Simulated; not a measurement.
# Zr3Ga3Ni6, PBEsol: a self-consistent calculation at fixed positions

Program: an electronic-structure code (development build), plane waves with its own PAW datasets. The cell is a slab in vacuum. It was generated, and needn't be a real material.

## Input

Lengths are in Å, energies in eV and positions fractional. Keys for the starting density, mixing and convergence are left out.

```yaml
crystal:
  lattice:
    - [4.258216, 0.0, 0.0]
    - [-2.13844, 3.722871, 0.0]
    - [0.0, 0.0, 18.498545]
  atoms:
    - { symbol: Zr, position: [0.627177, 0.358035, 0.069081] }
    - { symbol: Zr, position: [0.948765, 0.03796, 0.261995] }
    - { symbol: Zr, position: [0.226902, 0.66992, 0.45243] }
    - { symbol: Ga, position: [0.263248, 0.735586, 0.171826] }
    - { symbol: Ga, position: [0.665722, 0.451539, 0.363935] }
    - { symbol: Ga, position: [0.944512, 0.024166, 0.559026] }
    - { symbol: Ni, position: [0.275947, 0.698052, 0.025902] }
    - { symbol: Ni, position: [0.57481, 0.320937, 0.229352] }
    - { symbol: Ni, position: [0.975761, 0.022169, 0.401952] }
    - { symbol: Ni, position: [0.945002, 0.037168, 0.123137] }
    - { symbol: Ni, position: [0.292207, 0.740501, 0.309478] }
    - { symbol: Ni, position: [0.563473, 0.368809, 0.49626] }
kpoints:
  mp_grid: { grid: [5, 5, 1], shift: [0.5, 0.0, 0.0] }
magnetization:
  spin_polarized: false
scf:
  occupations: { method: fermi_dirac }
  lower_state_search: "off"
hamiltonian:
  pseudopotentials: { kind: paw }
  xc: pbesol
basis:
  ecutwfc: 420
```

## Result

- Free energy: -58446.0417 eV per cell, -4870.5035 eV per atom (its zero depends on the PAW datasets)
- Energy extrapolated to zero smearing: -58445.8724 eV per cell
- Valence electrons: 183
- k-points at the start of the run: 13
- Spin: not polarised

Electrons near each atom are the smooth valence density's integral over a sphere (radii in Å: Zr 1.40, Ga 1.40, Ni 1.38). The spheres may overlap, only waves up to 11 Å⁻¹ are summed, and the values aren't ionic charges.

| Atom | Electrons |
|---|---|
| Zr 1 | 10.10 |
| Zr 2 | 10.43 |
| Zr 3 | 10.32 |
| Ga 4 | 12.31 |
| Ga 5 | 12.51 |
| Ga 6 | 11.75 |
| Ni 7 | 17.48 |
| Ni 8 | 17.95 |
| Ni 9 | 17.96 |
| Ni 10 | 17.78 |
| Ni 11 | 17.94 |
| Ni 12 | 17.75 |

Long-wave Fourier components of the smooth valence density, as the integral over the cell of the density times exp(-iG·r), in electrons:

| h k l | d, Å | Re | Im |
|---|---|---|---|
| 0 0 1 | 18.498 | -22.0 | -96.9 |
| 0 0 2 | 9.249 | 16.3 | -5.28 |
| 0 0 3 | 6.166 | -8.43 | -17.0 |
| 0 0 4 | 4.625 | 11.3 | -13.7 |
| 0 1 0 | 3.723 | 5.50 | 3.61 |
| 1 -1 0 | 3.700 | 3.86 | -8.77 |
| 0 0 5 | 3.700 | -0.10 | -4.79 |
| 1 0 0 | 3.692 | 1.94 | -6.85 |
| 0 1 1 | 3.650 | 2.59 | 10.9 |
| 0 1 -1 | 3.650 | -5.10 | 16.9 |
| 1 -1 1 | 3.628 | -31.8 | 18.1 |
| 1 -1 -1 | 3.628 | -17.2 | 8.18 |
| 1 0 1 | 3.621 | -7.96 | -12.5 |
| 1 0 -1 | 3.621 | 2.55 | -16.6 |

This state isn't known to be the ground state. Spin polarisation was switched off, and a magnetic state may lie much lower.
